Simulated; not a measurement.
# In3Ni2, a composed functional: a self-consistent calculation at fixed positions

Program: an electronic-structure code (development build), plane waves with its own PAW datasets. The cell matches entry 1538148 of the Crystallography Open Database, at 0.994 times its volume per atom.

## Input

Lengths are in Å, energies in eV and positions fractional. Keys for the starting density, mixing and convergence are left out.

```yaml
crystal:
  lattice:
    - [2.189222, 3.79184, 0.0]
    - [-2.189222, 3.79184, 0.0]
    - [0.0, 0.0, 5.284673]
  atoms:
    - { symbol: In, position: [0.0, 0.0, 0.0] }
    - { symbol: In, position: [0.3333, 0.3334, 0.641] }
    - { symbol: In, position: [0.6667, 0.6666, 0.359] }
    - { symbol: Ni, position: [0.3333, 0.3334, 0.135] }
    - { symbol: Ni, position: [0.6667, 0.6666, 0.865] }
kpoints:
  mp_grid: { grid: [5, 5, 4], shift: [0.0, 0.0, 0.0] }
magnetization:
  spin_polarized: false
scf:
  occupations: { method: fermi_dirac }
  lower_state_search: "off"
hamiltonian:
  pseudopotentials: { kind: paw }
  xc: { exchange: slater, correlation: pbe }
basis:
  ecutwfc: 420
```

## Result

- Free energy: -27692.2451 eV per cell, -5538.4490 eV per atom (its zero depends on the PAW datasets)
- Energy extrapolated to zero smearing: -27692.2168 eV per cell
- Valence electrons: 75
- k-points at the start of the run: 33
- Spin: not polarised

Electrons near each atom are the smooth valence density's integral over a sphere (radii in Å: In 1.40, Ni 1.38). The spheres may overlap, only waves up to 11 Å⁻¹ are summed, and the values aren't ionic charges.

| Atom | Electrons |
|---|---|
| In 1 | 11.67 |
| In 2 | 11.54 |
| In 3 | 11.54 |
| Ni 4 | 17.69 |
| Ni 5 | 17.69 |

Long-wave Fourier components of the smooth valence density, as its integral over the cell times exp(-iG·r), in electrons:

| h k l | d, Å | Re | Im |
|---|---|---|---|
| 0 0 1 | 5.285 | 18.8 | 0.00 |
| 0 1 0 | 3.792 | -15.0 | 0.00 |
| 1 1 0 | 3.792 | -15.0 | 0.00 |
| 1 0 0 | 3.792 | -15.0 | 0.00 |
| 0 1 1 | 3.081 | -4.13 | 0.00 |
| 0 1 -1 | 3.081 | 11.0 | 0.00 |
| 1 1 1 | 3.081 | 11.0 | 0.00 |
| 1 1 -1 | 3.081 | -4.13 | 0.00 |
| 1 0 1 | 3.081 | -4.13 | 0.00 |
| 1 0 -1 | 3.081 | 11.0 | 0.00 |
| 0 0 2 | 2.642 | 0.88 | 0.00 |
| 1 2 0 | 2.189 | 38.4 | 0.00 |
| 1 -1 0 | 2.189 | 38.4 | 0.00 |
| 2 1 0 | 2.189 | 38.4 | 0.00 |

This state isn't known to be the ground state.
